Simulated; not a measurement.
# Tl3Er3Pd3, PBE: a self-consistent calculation at fixed positions

Program: an electronic-structure code (development build), plane waves with its own PAW datasets. The cell matches entry 1524358 of the Crystallography Open Database, at 1.039 times its volume per atom.

## Input

Lengths are in Å, energies in eV and positions fractional. Keys for the starting density, mixing and convergence are left out.

```yaml
crystal:
  lattice:
    - [7.820979, 0.0, 0.0]
    - [-3.91049, 6.773168, 0.0]
    - [0.0, 0.0, 3.749451]
  atoms:
    - { symbol: Tl, position: [0.245, 0.0, 0.0] }
    - { symbol: Tl, position: [0.755, 0.755, 0.0] }
    - { symbol: Tl, position: [0.0, 0.245, 0.0] }
    - { symbol: Er, position: [0.585, 0.0, 0.5] }
    - { symbol: Er, position: [0.415, 0.415, 0.5] }
    - { symbol: Er, position: [0.0, 0.585, 0.5] }
    - { symbol: Pd, position: [0.3333, 0.6667, 0.0] }
    - { symbol: Pd, position: [0.6667, 0.3333, 0.0] }
    - { symbol: Pd, position: [0.0, 0.0, 0.5] }
kpoints:
  mp_grid: { grid: [3, 3, 5], shift: [0.0, 0.0, 0.0] }
magnetization:
  spin_polarized: false
scf:
  occupations: { method: fermi_dirac }
  lower_state_search: "off"
hamiltonian:
  pseudopotentials: { kind: paw }
  xc: pbe
basis:
  ecutwfc: 420
```

## Result

- Free energy: -91514.3912 eV per cell, -10168.2657 eV per atom (its zero depends on the PAW datasets)
- Energy extrapolated to zero smearing: -91513.5303 eV per cell
- Valence electrons: 159
- k-points at the start of the run: 12
- Spin: not polarised

Electrons near each atom are the smooth valence density's integral over a sphere (radii in Å: Tl 1.40, Er 1.40, Pd 1.40). The spheres may overlap, only waves up to 11 Å⁻¹ are summed, and the values aren't ionic charges.

| Atom | Electrons |
|---|---|
| Tl 1 | 11.46 |
| Tl 2 | 11.46 |
| Tl 3 | 11.46 |
| Er 4 | 19.99 |
| Er 5 | 19.99 |
| Er 6 | 19.99 |
| Pd 7 | 17.30 |
| Pd 8 | 17.30 |
| Pd 9 | 17.54 |

Long-wave Fourier components of the smooth valence density, as its integral over the cell times exp(-iG·r), in electrons:

| h k l | d, Å | Re | Im |
|---|---|---|---|
| 0 1 0 | 6.773 | -2.36 | 0.00 |
| 1 0 0 | 6.773 | -2.36 | 0.00 |
| 1 -1 0 | 6.773 | -2.38 | 0.00 |
| 1 1 0 | 3.910 | 12.5 | 14.8 |
| 1 -2 0 | 3.910 | 12.5 | 14.8 |
| 2 -1 0 | 3.910 | 12.5 | -14.8 |
| 0 0 1 | 3.749 | -10.3 | 0.00 |
| 0 2 0 | 3.387 | 22.9 | 0.00 |
| 2 0 0 | 3.387 | 22.9 | 0.00 |
| 2 -2 0 | 3.387 | 22.9 | 0.00 |
| 0 1 1 | 3.280 | -5.89 | 0.00 |
| 0 1 -1 | 3.280 | -5.89 | 0.00 |
| 1 0 1 | 3.280 | -5.89 | 0.00 |
| 1 0 -1 | 3.280 | -5.89 | 0.00 |

This state isn't known to be the ground state.
